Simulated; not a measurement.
# GeAg2S4Ba, PBE: a self-consistent calculation at fixed positions

Program: an electronic-structure code (development build), plane waves with its own PAW datasets. The cell is strained, with displaced atoms. It was generated, and needn't be a real material. It carries a charge of -1 e.

## Input

Lengths are in Å, energies in eV and positions fractional. Keys for the starting density, mixing and convergence are left out.

```yaml
crystal:
  lattice:
    - [-3.384452, 3.433175, 4.036346]
    - [3.358617, -3.369817, 3.960381]
    - [3.420362, 3.405727, -3.982385]
  atoms:
    - { symbol: Ge, position: [0.53149, 0.569103, 0.018128] }
    - { symbol: Ag, position: [0.805583, 0.335863, 0.593115] }
    - { symbol: Ag, position: [0.212876, 0.728132, 0.448276] }
    - { symbol: S, position: [0.523569, 0.51643, 0.361575] }
    - { symbol: S, position: [0.518022, 0.847709, 0.035035] }
    - { symbol: S, position: [0.166349, 0.140574, 0.646723] }
    - { symbol: S, position: [0.844269, 0.40717, 0.951687] }
    - { symbol: Ba, position: [0.98397, 0.937081, 0.959712] }
kpoints:
  mp_grid: { grid: [4, 4, 4], shift: [0.0, 0.0, 0.5] }
magnetization:
  spin_polarized: false
scf:
  occupations: { method: fermi_dirac }
  lower_state_search: "off"
hamiltonian:
  pseudopotentials: { kind: paw }
  xc: pbe
total_charge: -1
basis:
  ecutwfc: 420
```

## Result

- Free energy: -29024.4950 eV per cell, -3628.0619 eV per atom (its zero depends on the PAW datasets)
- Energy extrapolated to zero smearing: -29024.4340 eV per cell
- Valence electrons: 87
- k-points at the start of the run: 32
- Spin: not polarised

Electrons near each atom are the smooth valence density's integral over a sphere (radii in Å: Ge 1.40, Ag 1.40, S 1.32, Ba 1.40). The spheres may overlap, only waves up to 11 Å⁻¹ are summed, and the values aren't ionic charges.

| Atom | Electrons |
|---|---|
| Ge 1 | 14.00 |
| Ag 2 | 18.51 |
| Ag 3 | 18.08 |
| S 4 | 5.41 |
| S 5 | 6.24 |
| S 6 | 5.36 |
| S 7 | 5.85 |
| Ba 8 | 7.41 |

Long-wave Fourier components of the smooth valence density, as the integral over the cell of the density times exp(-iG·r), in electrons:

| h k l | d, Å | Re | Im |
|---|---|---|---|
| 1 0 0 | 5.238 | 0.00 | 3.48 |
| 1 0 -1 | 5.188 | -3.28 | -0.53 |
| 0 1 -1 | 5.157 | -13.4 | 3.84 |
| 0 1 0 | 5.154 | -18.3 | 7.86 |
| 0 0 1 | 4.840 | -7.85 | 4.52 |
| 1 -1 0 | 4.789 | -11.6 | -2.38 |
| 1 1 -1 | 3.998 | -21.2 | -0.69 |
| 1 -1 1 | 3.419 | 32.6 | 2.92 |
| 1 -1 -1 | 3.389 | 26.6 | 10.3 |
| 2 0 -1 | 3.093 | 39.0 | 5.39 |
| 1 1 0 | 3.092 | 30.9 | -17.6 |
| 1 1 -2 | 3.072 | 36.3 | -11.6 |
| 0 2 -1 | 3.045 | 31.1 | -2.73 |
| 1 0 1 | 2.873 | -21.2 | 14.2 |

This state isn't known to be the ground state.
